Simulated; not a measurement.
# Se4GeCdCu2, PBE: a self-consistent calculation at fixed positions

Program: an electronic-structure code (development build), plane waves with its own PAW datasets. The cell is a known structure type with other elements put in, then strained and with its atoms displaced. It was generated, and needn't be a real material.

## Input

Lengths are in Å, energies in eV and positions fractional. Keys for the starting density, mixing and convergence are left out.

```yaml
crystal:
  lattice:
    - [-0.005411, 5.837293, 0.036868]
    - [5.745357, -0.005411, -0.052865]
    - [2.921644, 2.879906, -5.737822]
  atoms:
    - { symbol: Se, position: [0.421288, 0.400532, 0.696951] }
    - { symbol: Se, position: [0.556183, 0.113164, 0.283605] }
    - { symbol: Se, position: [0.821523, 0.862096, 0.721816] }
    - { symbol: Se, position: [0.105313, 0.630903, 0.267701] }
    - { symbol: Ge, position: [0.506275, 0.526875, 0.984017] }
    - { symbol: Cd, position: [0.007761, 0.993014, 0.024046] }
    - { symbol: Cu, position: [0.724096, 0.241459, 0.484258] }
    - { symbol: Cu, position: [0.216548, 0.75909, 0.498302] }
kpoints:
  mp_grid: { grid: [4, 4, 3], shift: [0.5, 0.0, 0.5] }
magnetization:
  spin_polarized: false
scf:
  occupations: { method: fermi_dirac }
  lower_state_search: "off"
hamiltonian:
  pseudopotentials: { kind: paw }
  xc: pbe
basis:
  ecutwfc: 420
```

## Result

- Free energy: -47677.4434 eV per cell, -5959.6804 eV per atom (its zero depends on the PAW datasets)
- Energy extrapolated to zero smearing: -47677.4312 eV per cell
- Valence electrons: 136
- k-points at the start of the run: 24
- Spin: not polarised

Electrons near each atom are the smooth valence density's integral over a sphere (radii in Å: Se 1.40, Ge 1.40, Cd 1.40, Cu 1.40). The spheres may overlap, only waves up to 11 Å⁻¹ are summed, and the values aren't ionic charges.

| Atom | Electrons |
|---|---|
| Se 1 | 15.07 |
| Se 2 | 15.10 |
| Se 3 | 15.25 |
| Se 4 | 15.19 |
| Ge 5 | 12.97 |
| Cd 6 | 18.78 |
| Cu 7 | 18.71 |
| Cu 8 | 18.64 |

Long-wave Fourier components of the smooth valence density, as its integral over the cell times exp(-iG·r), in electrons:

| h k l | d, Å | Re | Im |
|---|---|---|---|
| 0 0 1 | 5.729 | -16.9 | -3.90 |
| 1 0 0 | 5.228 | -2.29 | 1.95 |
| 1 0 1 | 5.175 | 0.16 | -7.83 |
| 0 1 1 | 5.173 | 1.21 | -2.33 |
| 0 1 0 | 5.098 | 6.01 | 6.28 |
| 1 -1 0 | 4.098 | -4.74 | -11.1 |
| 1 1 1 | 4.091 | -3.24 | -13.6 |
| 1 -1 -1 | 3.368 | 59.7 | -38.0 |
| 1 1 2 | 3.336 | 62.6 | -38.3 |
| 1 1 0 | 3.323 | 47.7 | 46.1 |
| 1 -1 1 | 3.299 | 43.6 | 50.8 |
| 1 0 -1 | 3.214 | 13.9 | 5.55 |
| 0 1 2 | 3.208 | 8.05 | -2.74 |
| 1 0 2 | 3.178 | 5.83 | -7.03 |

This state isn't known to be the ground state.
